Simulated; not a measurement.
# Cl2O2V2, a composed functional: a self-consistent calculation at fixed positions

Program: an electronic-structure code (development build), plane waves with its own PAW datasets. The cell is a known structure type with other elements put in, then strained and with its atoms displaced. It was generated, and needn't be a real material.

## Input

Lengths are in Å, energies in eV and positions fractional. Keys for the starting density, mixing and convergence are left out.

```yaml
crystal:
  lattice:
    - [3.728912, 0.028361, -0.032659]
    - [0.028361, 3.698385, 0.007024]
    - [-0.055358, 0.011906, 6.428259]
  atoms:
    - { symbol: Cl, position: [0.029193, 0.499128, 0.617222], spin: 0.0 }
    - { symbol: Cl, position: [0.478418, 0.988946, 0.394254], spin: 0.0 }
    - { symbol: O, position: [0.964027, 0.033295, 0.024188], spin: 0.0 }
    - { symbol: O, position: [0.513391, 0.45421, 0.008003], spin: 0.0 }
    - { symbol: V, position: [0.985762, 0.525204, 0.169964], spin: 2.0 }
    - { symbol: V, position: [0.520782, 0.971329, 0.792438], spin: 2.0 }
kpoints:
  mp_grid: { grid: [5, 5, 3], shift: [0, 0, 0] }
magnetization:
  spin_polarized: true
scf:
  occupations: { method: gaussian, width: 0.0493 }
hamiltonian:
  pseudopotentials: { kind: paw }
  xc:
    exchange: pbe
    correlation: pbe
    exx: [{ coeff: 0.29, omega: 0.419 }, { coeff: 0.033 }]
basis:
  ecutwfc: 420
```

## Result

- Free energy: -9120.3478 eV per cell, -1520.0580 eV per atom (its zero depends on the PAW datasets)
- Energy extrapolated to zero smearing: -9120.3478 eV per cell
- Valence electrons: 52
- k-points at the start of the run: 38
- Spin: collinear
- Total spin moment of the cell: about 4.0 μB

Electrons near each atom are the smooth valence density's integral over a sphere (radii in Å: Cl 1.28, O 0.95, V 1.40). The spheres may overlap, only waves up to 11 Å⁻¹ are summed, and the values aren't ionic charges. The spin moments are the program's own, from other spheres that don't overlap.

| Atom | Electrons | Spin moment, μB |
|---|---|---|
| Cl 1 | 6.28 | 0.05 |
| Cl 2 | 6.29 | 0.01 |
| O 3 | 5.65 | -0.13 |
| O 4 | 5.62 | -0.16 |
| V 5 | 11.83 | 1.66 |
| V 6 | 11.47 | 1.84 |

Long-wave Fourier components of the smooth valence density, as its integral over the cell times exp(-iG·r), in electrons:

| h k l | d, Å | Re | Im |
|---|---|---|---|
| 0 0 1 | 6.428 | 10.7 | 0.17 |
| 1 0 0 | 3.728 | -0.12 | 2.17 |
| 0 1 0 | 3.698 | 0.07 | 0.95 |
| 1 0 -1 | 3.250 | 2.02 | 14.2 |
| 0 0 2 | 3.214 | -1.28 | -4.86 |
| 0 1 1 | 3.211 | -2.33 | 8.55 |
| 1 0 1 | 3.201 | 1.86 | -8.08 |
| 0 1 -1 | 3.200 | -1.66 | -11.4 |
| 1 1 0 | 2.646 | -12.4 | 0.97 |
| 1 -1 0 | 2.606 | -12.3 | 1.03 |
| 1 0 -2 | 2.455 | 1.44 | 14.9 |
| 1 1 -1 | 2.455 | 5.83 | 2.61 |
| 1 1 1 | 2.438 | 6.18 | -0.52 |
| 0 1 2 | 2.430 | -2.12 | 9.95 |

This state isn't known to be the ground state.
